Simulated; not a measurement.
# Sr2Zn4, PBE: a self-consistent calculation at fixed positions

Program: an electronic-structure code (development build), plane waves with its own PAW datasets. The cell is a slab in vacuum. It was generated, and needn't be a real material.

## Input

Lengths are in Å, energies in eV and positions fractional. Keys for the starting density, mixing and convergence are left out.

```yaml
crystal:
  lattice:
    - [6.042403, 0.0, 0.0]
    - [0.92933, -6.040245, 0.0]
    - [0.0, 0.0, 20.43956542]
  atoms:
    - { symbol: Sr, position: [0.017664, 0.143024, 0.52557011] }
    - { symbol: Sr, position: [0.78049, 0.689437, 0.41586011] }
    - { symbol: Zn, position: [0.506, 0.15518, 0.44505421] }
    - { symbol: Zn, position: [0.931848, 0.666496, 0.58413989] }
    - { symbol: Zn, position: [0.293074, 0.64872, 0.48749861] }
    - { symbol: Zn, position: [0.559471, 0.910274, 0.55373026] }
kpoints:
  mp_grid: { grid: [3, 3, 1], shift: [0.0, 0.0, 0.0] }
magnetization:
  spin_polarized: false
scf:
  occupations: { method: fermi_dirac }
  lower_state_search: "off"
hamiltonian:
  pseudopotentials: { kind: paw }
  xc: pbe
efield:
  axis: 3
  dipole_correction: true
basis:
  ecutwfc: 420
```

## Result

- Free energy: -20362.5666 eV per cell, -3393.7611 eV per atom (its zero depends on the PAW datasets)
- Energy extrapolated to zero smearing: -20362.4925 eV per cell
- Valence electrons: 68
- k-points at the start of the run: 5
- Spin: not polarised

Electrons near each atom are the smooth valence density's integral over a sphere (radii in Å: Sr 1.40, Zn 1.40). The spheres may overlap, only waves up to 11 Å⁻¹ are summed, and the values aren't ionic charges.

| Atom | Electrons |
|---|---|
| Sr 1 | 7.96 |
| Sr 2 | 7.96 |
| Zn 3 | 10.99 |
| Zn 4 | 10.99 |
| Zn 5 | 10.98 |
| Zn 6 | 11.08 |

Long-wave Fourier components of the smooth valence density, as its integral over the cell times exp(-iG·r), in electrons:

| h k l | d, Å | Re | Im |
|---|---|---|---|
| 0 0 1 | 20.440 | -62.6 | 1.66 |
| 0 0 2 | 10.220 | 48.3 | -3.05 |
| 0 0 3 | 6.813 | -29.4 | 3.80 |
| 0 1 0 | 6.040 | 5.38 | 16.0 |
| 1 0 0 | 5.972 | -4.92 | 5.03 |
| 0 1 1 | 5.793 | -10.0 | -13.1 |
| 0 1 -1 | 5.793 | -0.96 | -14.7 |
| 1 0 1 | 5.732 | 4.92 | 2.75 |
| 1 0 -1 | 5.732 | 5.77 | -9.06 |
| 0 1 2 | 5.200 | 13.7 | 6.72 |
| 0 1 -2 | 5.200 | -2.46 | 10.3 |
| 1 0 2 | 5.156 | -5.09 | -12.1 |
| 1 0 -2 | 5.156 | -7.49 | 8.54 |
| 0 0 4 | 5.110 | 11.0 | -3.61 |

This state isn't known to be the ground state.
